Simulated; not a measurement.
# La4OI2, r2SCAN: a self-consistent calculation at fixed positions

Program: an electronic-structure code (development build), plane waves with its own PAW datasets. The cell is a known structure type with other elements put in, at an estimated volume. It was generated, and needn't be a real material.

## Input

Lengths are in Å, energies in eV and positions fractional. Keys for the starting density, mixing and convergence are left out.

```yaml
crystal:
  lattice:
    - [0.0, 5.034988, 0.0]
    - [5.034988, 0.0, 0.0]
    - [2.517494, 2.517494, -8.620591]
  atoms:
    - { symbol: La, position: [0.5, 0.0, 0.0] }
    - { symbol: La, position: [0.0, 0.5, 0.0] }
    - { symbol: La, position: [0.1429, 0.1429, 0.7142] }
    - { symbol: La, position: [0.8571, 0.8571, 0.2858] }
    - { symbol: O, position: [0.0, 0.0, 0.0] }
    - { symbol: I, position: [0.3467, 0.3467, 0.3066] }
    - { symbol: I, position: [0.6533, 0.6533, 0.6934] }
kpoints:
  mp_grid: { grid: [4, 4, 2], shift: [0.5, 0.5, 0.5] }
magnetization:
  spin_polarized: false
scf:
  occupations: { method: fermi_dirac }
  lower_state_search: "off"
hamiltonian:
  pseudopotentials: { kind: paw }
  xc: r2scan
basis:
  ecutwfc: 500
```

## Result

- Free energy: -40689.6141 eV per cell, -5812.8020 eV per atom (its zero depends on the PAW datasets)
- Energy extrapolated to zero smearing: -40689.4730 eV per cell
- Valence electrons: 84
- k-points at the start of the run: 10
- Spin: not polarised

Electrons near each atom are the smooth valence density's integral over a sphere (radii in Å: La 1.40, O 0.95, I 1.40). The spheres may overlap, only waves up to 11 Å⁻¹ are summed, and the values aren't ionic charges.

| Atom | Electrons |
|---|---|
| La 1 | 8.40 |
| La 2 | 8.40 |
| La 3 | 8.29 |
| La 4 | 8.29 |
| O 5 | 5.72 |
| I 6 | 15.08 |
| I 7 | 15.08 |

Long-wave Fourier components of the smooth valence density, as its integral over the cell times exp(-iG·r), in electrons:

| h k l | d, Å | Re | Im |
|---|---|---|---|
| 0 0 1 | 8.621 | 9.78 | 0.00 |
| 0 1 0 | 4.833 | -1.19 | 0.00 |
| 0 1 1 | 4.833 | -1.19 | 0.00 |
| 1 0 0 | 4.833 | -1.19 | 0.00 |
| 1 0 1 | 4.833 | -1.19 | 0.00 |
| 0 0 2 | 4.310 | -12.8 | 0.00 |
| 0 1 2 | 3.787 | 18.3 | 0.00 |
| 0 1 -1 | 3.787 | 18.3 | 0.00 |
| 1 0 2 | 3.787 | 18.3 | 0.00 |
| 1 0 -1 | 3.787 | 18.3 | 0.00 |
| 1 1 1 | 3.560 | 27.8 | 0.00 |
| 1 -1 0 | 3.560 | 27.8 | 0.00 |
| 1 1 0 | 3.291 | -14.1 | 0.00 |
| 1 1 2 | 3.291 | -14.1 | 0.00 |

This state isn't known to be the ground state.
